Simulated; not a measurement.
# Cu8Ce4, r2SCAN +U: a self-consistent calculation at fixed positions

Program: an electronic-structure code (development build), plane waves with its own PAW datasets. The cell matches entry 2310301 of the Crystallography Open Database, at 1.042 times its volume per atom.

## Input

Lengths are in Å, energies in eV and positions fractional. Keys for the starting density, mixing and convergence are left out.

```yaml
crystal:
  lattice:
    - [0.0, 7.14615564, 0.0]
    - [2.2452106, -3.57307782, 3.8214194]
    - [-4.49042121, 0.0, 7.6428388]
  atoms:
    - { symbol: Cu, position: [0.1334, 0.1648, 0.0824], spin: 1.0 }
    - { symbol: Cu, position: [0.6334, 0.1648, 0.5824], spin: -1.0 }
    - { symbol: Cu, position: [0.0314, 0.1648, 0.5824], spin: 1.0 }
    - { symbol: Cu, position: [0.5314, 0.1648, 0.0824], spin: -1.0 }
    - { symbol: Cu, position: [0.3666, 0.8352, 0.4176], spin: 1.0 }
    - { symbol: Cu, position: [0.8666, 0.8352, 0.9176], spin: -1.0 }
    - { symbol: Cu, position: [0.4686, 0.8352, 0.9176], spin: 1.0 }
    - { symbol: Cu, position: [0.9686, 0.8352, 0.4176], spin: -1.0 }
    - { symbol: Ce, position: [0.01885, 0.5377, 0.76885], spin: 1.0 }
    - { symbol: Ce, position: [0.51885, 0.5377, 0.26885], spin: -1.0 }
    - { symbol: Ce, position: [0.48115, 0.4623, 0.73115], spin: 1.0 }
    - { symbol: Ce, position: [0.98115, 0.4623, 0.23115], spin: -1.0 }
kpoints:
  mp_grid: { grid: [4, 5, 3], shift: [0.0, 0.0, 0.0] }
magnetization:
  spin_polarized: true
scf:
  occupations: { method: gaussian, width: 0.0427 }
hamiltonian:
  pseudopotentials: { kind: paw }
  xc: r2scan
  hubbard:
    projectors: all-electron-ortho-atomic
    sites:
      - { species: Ce, l: f, u: 6.45, j: 0.45 }
      - { species: Cu, l: d, u: 4.53, j: 0.62 }
basis:
  ecutwfc: 500
```

## Result

- Free energy: -79405.2711 eV per cell, -6617.1059 eV per atom (its zero depends on the PAW datasets)
- Energy extrapolated to zero smearing: -79405.2683 eV per cell
- Valence electrons: 200
- k-points at the start of the run: 31
- Spin: collinear
- Total spin moment of the cell: about 0.0 μB

Electrons near each atom are the smooth valence density's integral over a sphere (radii in Å: Cu 1.40, Ce 1.40). The spheres may overlap, only waves up to 11 Å⁻¹ are summed, and the values aren't ionic charges. The spin moments are the program's own, from other spheres that don't overlap.

| Atom | Electrons | Spin moment, μB |
|---|---|---|
| Cu 1 | 18.54 | 0.00 |
| Cu 2 | 18.54 | 0.00 |
| Cu 3 | 18.54 | 0.00 |
| Cu 4 | 18.54 | 0.00 |
| Cu 5 | 18.54 | 0.00 |
| Cu 6 | 18.54 | 0.00 |
| Cu 7 | 18.54 | 0.00 |
| Cu 8 | 18.54 | 0.00 |
| Ce 9 | 9.30 | 1.05 |
| Ce 10 | 9.30 | -1.05 |
| Ce 11 | 9.30 | 1.05 |
| Ce 12 | 9.30 | -1.05 |

Long-wave Fourier components of the smooth valence density, as its integral over the cell times exp(-iG·r), in electrons:

| h k l | d, Å | Re | Im |
|---|---|---|---|
| 1 0 1 | 5.220 | -29.7 | 0.00 |
| 1 -1 -1 | 5.220 | 29.7 | 0.00 |
| 0 0 2 | 3.872 | 40.7 | 0.00 |
| 0 1 0 | 3.872 | 40.7 | 0.00 |
| 0 1 2 | 3.821 | -38.9 | 0.00 |
| 2 -1 0 | 3.573 | 77.4 | 0.00 |
| 1 0 3 | 2.695 | -37.4 | 0.00 |
| 1 -1 -3 | 2.695 | 37.3 | 0.00 |
| 1 1 1 | 2.695 | -37.4 | 0.00 |
| 1 -2 -1 | 2.695 | 37.3 | 0.00 |
| 2 -1 2 | 2.626 | 58.5 | 0.00 |
| 2 -1 -2 | 2.626 | 58.5 | 0.00 |
| 2 0 0 | 2.626 | 58.5 | 0.00 |
| 2 -2 0 | 2.626 | 58.5 | 0.00 |

This state isn't known to be the ground state. An open f shell has many self-consistent states, and a run often ends in a higher one.
